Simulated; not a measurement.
# NaO2Cu, a composed functional: a self-consistent calculation at fixed positions

Program: an electronic-structure code (development build), plane waves with its own PAW datasets. The cell is a known structure type with other elements put in, at an estimated volume. It was generated, and needn't be a real material.

## Input

Lengths are in Å, energies in eV and positions fractional. Keys for the starting density, mixing and convergence are left out.

```yaml
crystal:
  lattice:
    - [3.12166, 0.0, 0.0]
    - [-1.56083, 2.703439, 0.0]
    - [0.0, -1.802289, 5.216874]
  atoms:
    - { symbol: Na, position: [0.0, 0.0, 0.0], spin: 0.0 }
    - { symbol: O, position: [0.234, 0.468, 0.702], spin: 0.0 }
    - { symbol: O, position: [0.766, 0.532, 0.298], spin: 0.0 }
    - { symbol: Cu, position: [0.5, 0.0, 0.5], spin: 1.0 }
kpoints:
  mp_grid: { grid: [7, 7, 4], shift: [0, 0, 0] }
magnetization:
  spin_polarized: true
scf:
  occupations: { method: fermi_dirac, width: 0.1128 }
hamiltonian:
  pseudopotentials: { kind: paw }
  xc:
    exchange: hjs_pbesol
    correlation: pbesol
    exx: { coeff: 0.282, omega: 0.224 }
basis:
  ecutwfc: 420
```

## Result

- Free energy: -9202.9494 eV per cell, -2300.7373 eV per atom (its zero depends on the PAW datasets)
- Energy extrapolated to zero smearing: -9202.9493 eV per cell
- Valence electrons: 40
- k-points at the start of the run: 60
- Spin: collinear
- Total spin moment of the cell: about 2.0 μB

Electrons near each atom are the smooth valence density's integral over a sphere (radii in Å: Na 1.40, O 0.95, Cu 1.40). The spheres may overlap, only waves up to 11 Å⁻¹ are summed, and the values aren't ionic charges. The spin moments are the program's own, from other spheres that don't overlap.

| Atom | Electrons | Spin moment, μB |
|---|---|---|
| Na 1 | 8.56 | 0.01 |
| O 2 | 5.60 | 0.51 |
| O 3 | 5.60 | 0.51 |
| Cu 4 | 18.70 | 1.01 |

Long-wave Fourier components of the smooth valence density, as its integral over the cell times exp(-iG·r), in electrons:

| h k l | d, Å | Re | Im |
|---|---|---|---|
| 0 0 1 | 5.217 | -12.4 | 0.00 |
| 1 0 0 | 2.664 | -6.39 | 0.00 |
| 1 -1 0 | 2.664 | -6.39 | 0.00 |
| 0 1 -1 | 2.664 | -6.39 | 0.00 |
| 0 0 2 | 2.608 | 13.0 | 0.00 |
| 1 0 -1 | 2.555 | 11.7 | 0.00 |
| 1 -1 1 | 2.555 | 11.7 | 0.00 |
| 0 1 0 | 2.555 | 11.7 | 0.00 |
| 1 0 1 | 2.224 | 24.3 | 0.00 |
| 1 -1 -1 | 2.224 | 24.3 | 0.00 |
| 0 1 -2 | 2.224 | 24.3 | 0.00 |
| 0 1 1 | 2.046 | -3.17 | 0.00 |
| 1 0 -2 | 2.046 | -3.17 | 0.00 |
| 1 -1 2 | 2.046 | -3.17 | 0.00 |

This state isn't known to be the ground state.
